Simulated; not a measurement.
# Cu3NbS4, a composed functional +U: a self-consistent calculation at fixed positions

Program: an electronic-structure code (development build), plane waves with its own PAW datasets. The cell is strained, with displaced atoms. It was generated, and needn't be a real material.

## Input

Lengths are in Å, energies in eV and positions fractional. Keys for the starting density, mixing and convergence are left out.

```yaml
crystal:
  lattice:
    - [5.531063, -0.00405, 0.002867]
    - [-0.00405, 5.493416, -0.002029]
    - [0.002867, -0.002029, 5.528298]
  atoms:
    - { symbol: Cu, position: [0.496191, 0.009277, 0.021049] }
    - { symbol: Cu, position: [0.032908, 0.518207, 0.010361] }
    - { symbol: Cu, position: [0.982677, 0.011972, 0.50465] }
    - { symbol: Nb, position: [0.014168, 0.988806, 0.994216] }
    - { symbol: S, position: [0.212357, 0.239724, 0.24168] }
    - { symbol: S, position: [0.234831, 0.750154, 0.778123] }
    - { symbol: S, position: [0.781496, 0.770716, 0.245834] }
    - { symbol: S, position: [0.788335, 0.269779, 0.747694] }
kpoints:
  mp_grid: { grid: [3, 4, 3], shift: [0.5, 0.0, 0.0] }
magnetization:
  spin_polarized: false
scf:
  occupations: { method: fermi_dirac, width: 0.0801 }
  lower_state_search: "off"
hamiltonian:
  pseudopotentials: { kind: paw }
  xc: { exchange: pbe, correlation: vwn5 }
  hubbard: { projectors: atomic, sites: [{ species: Cu, l: d, u_eff: 6.43 }] }
basis:
  ecutwfc: 420
```

## Result

- Free energy: -28249.4023 eV per cell, -3531.1753 eV per atom (its zero depends on the PAW datasets)
- Energy extrapolated to zero smearing: -28249.4023 eV per cell
- Valence electrons: 94
- k-points at the start of the run: 19
- Spin: not polarised

Electrons near each atom are the smooth valence density's integral over a sphere (radii in Å: Cu 1.40, Nb 1.40, S 1.32). The spheres may overlap, only waves up to 11 Å⁻¹ are summed, and the values aren't ionic charges.

| Atom | Electrons |
|---|---|
| Cu 1 | 18.59 |
| Cu 2 | 19.07 |
| Cu 3 | 18.92 |
| Nb 4 | 12.03 |
| S 5 | 5.63 |
| S 6 | 5.71 |
| S 7 | 5.58 |
| S 8 | 5.42 |

Eigenvalues of the Hubbard occupation matrices (for one spin):

- Cu 1 3d: 0.98 0.99 0.99 0.99 1.00
- Cu 2 3d: 0.98 0.98 0.99 0.99 0.99
- Cu 3 3d: 0.98 0.98 0.99 0.99 0.99

Long-wave Fourier components of the smooth valence density, as the integral over the cell of the density times exp(-iG·r), in electrons:

| h k l | d, Å | Re | Im |
|---|---|---|---|
| 1 0 0 | 5.531 | 30.8 | -3.06 |
| 0 0 1 | 5.528 | 28.7 | -2.59 |
| 0 1 0 | 5.493 | 28.1 | 0.36 |
| 1 0 1 | 3.912 | -7.73 | -5.51 |
| 1 0 -1 | 3.908 | -7.28 | -8.53 |
| 1 -1 0 | 3.901 | -7.76 | 2.17 |
| 0 1 -1 | 3.898 | -7.48 | 4.83 |
| 0 1 1 | 3.895 | -7.41 | 1.87 |
| 1 1 0 | 3.895 | -6.52 | 5.13 |
| 1 -1 1 | 3.189 | -37.4 | -11.8 |
| 1 -1 -1 | 3.185 | -37.7 | 4.13 |
| 1 1 1 | 3.184 | -35.3 | 19.3 |
| 1 1 -1 | 3.184 | -37.7 | -10.1 |
| 2 0 0 | 2.765 | 38.5 | -2.60 |

This state isn't known to be the ground state.
